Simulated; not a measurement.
# Ge6Mn6Sc, RPBE: a self-consistent calculation at fixed positions

Program: an electronic-structure code (development build), plane waves with its own PAW datasets. The cell is a slab in vacuum. It was generated, and needn't be a real material.

## Input

Lengths are in Å, energies in eV and positions fractional. Keys for the starting density, mixing and convergence are left out.

```yaml
crystal:
  lattice:
    - [8.059716, 0.0, 0.0]
    - [0.286606, -5.183606, 0.0]
    - [0.0, 0.0, 20.10646134]
  atoms:
    - { symbol: Ge, position: [0.195233, 0.618182, 0.56672559] }
    - { symbol: Ge, position: [0.875316, 0.608786, 0.57725033] }
    - { symbol: Mn, position: [0.26792, 0.861065, 0.46494448] }
    - { symbol: Mn, position: [0.248287, 0.371256, 0.46869894] }
    - { symbol: Mn, position: [0.2718, 0.152901, 0.5700837] }
    - { symbol: Mn, position: [0.764879, 0.099817, 0.5745363] }
    - { symbol: Mn, position: [0.770666, 0.338644, 0.46076148] }
    - { symbol: Mn, position: [0.759014, 0.854019, 0.45443647] }
    - { symbol: Sc, position: [0.525177, 0.626616, 0.57169552] }
    - { symbol: Ge, position: [0.004658, 0.598451, 0.42274968] }
    - { symbol: Ge, position: [0.023484, 0.098713, 0.50066757] }
    - { symbol: Ge, position: [0.508063, 0.600114, 0.42712957] }
    - { symbol: Ge, position: [0.503768, 0.107486, 0.5009243] }
kpoints:
  mp_grid: { grid: [3, 4, 1], shift: [0.5, 0.0, 0.0] }
magnetization:
  spin_polarized: false
scf:
  occupations: { method: fermi_dirac, width: 0.0446 }
  lower_state_search: "off"
hamiltonian:
  pseudopotentials: { kind: paw }
  xc: rpbe
efield:
  axis: 3
  dipole_correction: true
basis:
  ecutwfc: 420
```

## Result

- Free energy: -51357.3711 eV per cell, -3950.5670 eV per atom (its zero depends on the PAW datasets)
- Energy extrapolated to zero smearing: -51357.2748 eV per cell
- Valence electrons: 185
- k-points at the start of the run: 7
- Spin: not polarised

Electrons near each atom are the smooth valence density's integral over a sphere (radii in Å: Ge 1.40, Mn 1.40, Sc 1.40). The spheres may overlap, only waves up to 11 Å⁻¹ are summed, and the values aren't ionic charges.

| Atom | Electrons |
|---|---|
| Ge 1 | 13.16 |
| Ge 2 | 12.81 |
| Mn 3 | 14.77 |
| Mn 4 | 14.90 |
| Mn 5 | 14.61 |
| Mn 6 | 14.28 |
| Mn 7 | 14.57 |
| Mn 8 | 14.51 |
| Sc 9 | 9.44 |
| Ge 10 | 12.94 |
| Ge 11 | 13.19 |
| Ge 12 | 12.95 |
| Ge 13 | 13.25 |

Long-wave Fourier components of the smooth valence density, as its integral over the cell times exp(-iG·r), in electrons:

| h k l | d, Å | Re | Im |
|---|---|---|---|
| 0 0 1 | 20.107 | -171 | 3.38 |
| 0 0 2 | 10.053 | 135 | -4.07 |
| 1 0 0 | 8.047 | 4.38 | -2.85 |
| 1 0 1 | 7.471 | -2.38 | 4.57 |
| 1 0 -1 | 7.471 | -5.05 | 2.57 |
| 0 0 3 | 6.702 | -84.5 | 0.52 |
| 1 0 2 | 6.282 | -0.87 | -7.26 |
| 1 0 -2 | 6.282 | 4.73 | -3.62 |
| 0 1 0 | 5.184 | -6.31 | 3.06 |
| 1 0 3 | 5.150 | 4.74 | 10.0 |
| 1 0 -3 | 5.150 | -3.95 | 5.43 |
| 0 0 4 | 5.027 | 33.0 | 7.17 |
| 0 1 1 | 5.019 | 8.97 | 4.57 |
| 0 1 -1 | 5.019 | -1.73 | -6.52 |

This state isn't known to be the ground state.
